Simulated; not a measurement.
# Cs2CaMoO6, a composed functional: a self-consistent calculation at fixed positions

Program: an electronic-structure code (development build), plane waves with its own PAW datasets. The cell is a known structure type with other elements put in, at an estimated volume. It was generated, and needn't be a real material.

## Input

Lengths are in Å, energies in eV and positions fractional. Keys for the starting density, mixing and convergence are left out.

```yaml
crystal:
  lattice:
    - [0.0, 4.364358, 4.364358]
    - [4.364358, 0.0, 4.364358]
    - [4.364358, 4.364358, 0.0]
  atoms:
    - { symbol: Cs, position: [0.25, 0.25, 0.25] }
    - { symbol: Cs, position: [0.75, 0.75, 0.75] }
    - { symbol: Ca, position: [0.0, 0.0, 0.0] }
    - { symbol: Mo, position: [0.5, 0.5, 0.5] }
    - { symbol: O, position: [0.72814, 0.27186, 0.27186] }
    - { symbol: O, position: [0.27186, 0.72814, 0.27186] }
    - { symbol: O, position: [0.27186, 0.72814, 0.72814] }
    - { symbol: O, position: [0.72814, 0.27186, 0.72814] }
    - { symbol: O, position: [0.27186, 0.27186, 0.72814] }
    - { symbol: O, position: [0.72814, 0.72814, 0.27186] }
kpoints:
  mp_grid: { grid: [4, 4, 4], shift: [0.0, 0.0, 0.0] }
magnetization:
  spin_polarized: false
scf:
  occupations: { method: fermi_dirac }
  lower_state_search: "off"
hamiltonian:
  pseudopotentials: { kind: paw }
  xc: { exchange: r2scan, correlation: pbe }
basis:
  ecutwfc: 500
```

## Result

- Free energy: -21574.1873 eV per cell, -2157.4187 eV per atom (its zero depends on the PAW datasets)
- Energy extrapolated to zero smearing: -21574.0115 eV per cell
- Valence electrons: 78
- k-points at the start of the run: 8
- Spin: not polarised

Electrons near each atom are the smooth valence density's integral over a sphere (radii in Å: Cs 1.40, Ca 1.40, Mo 1.40, O 0.95). The spheres may overlap, only waves up to 11 Å⁻¹ are summed, and the values aren't ionic charges.

| Atom | Electrons |
|---|---|
| Cs 1 | 6.74 |
| Cs 2 | 6.74 |
| Ca 3 | 8.51 |
| Mo 4 | 13.02 |
| O 5 | 5.60 |
| O 6 | 5.60 |
| O 7 | 5.60 |
| O 8 | 5.60 |
| O 9 | 5.60 |
| O 10 | 5.60 |

Long-wave Fourier components of the smooth valence density, as its integral over the cell times exp(-iG·r), in electrons:

| h k l | d, Å | Re | Im |
|---|---|---|---|
| 0 0 1 | 5.040 | -7.52 | 0.00 |
| 0 1 0 | 5.040 | -7.52 | 0.00 |
| 1 0 0 | 5.040 | -7.52 | 0.00 |
| 1 1 1 | 5.040 | -7.52 | 0.00 |
| 0 1 1 | 4.364 | 17.7 | 0.00 |
| 1 0 1 | 4.364 | 17.7 | 0.00 |
| 1 1 0 | 4.364 | 17.7 | 0.00 |
| 1 2 1 | 3.086 | 11.2 | 0.00 |
| 2 1 1 | 3.086 | 11.2 | 0.00 |
| 0 1 -1 | 3.086 | 11.2 | 0.00 |
| 1 0 -1 | 3.086 | 11.2 | 0.00 |
| 1 1 2 | 3.086 | 11.2 | 0.00 |
| 1 -1 0 | 3.086 | 11.2 | 0.00 |
| 0 1 2 | 2.632 | -0.35 | 0.00 |

This state isn't known to be the ground state.
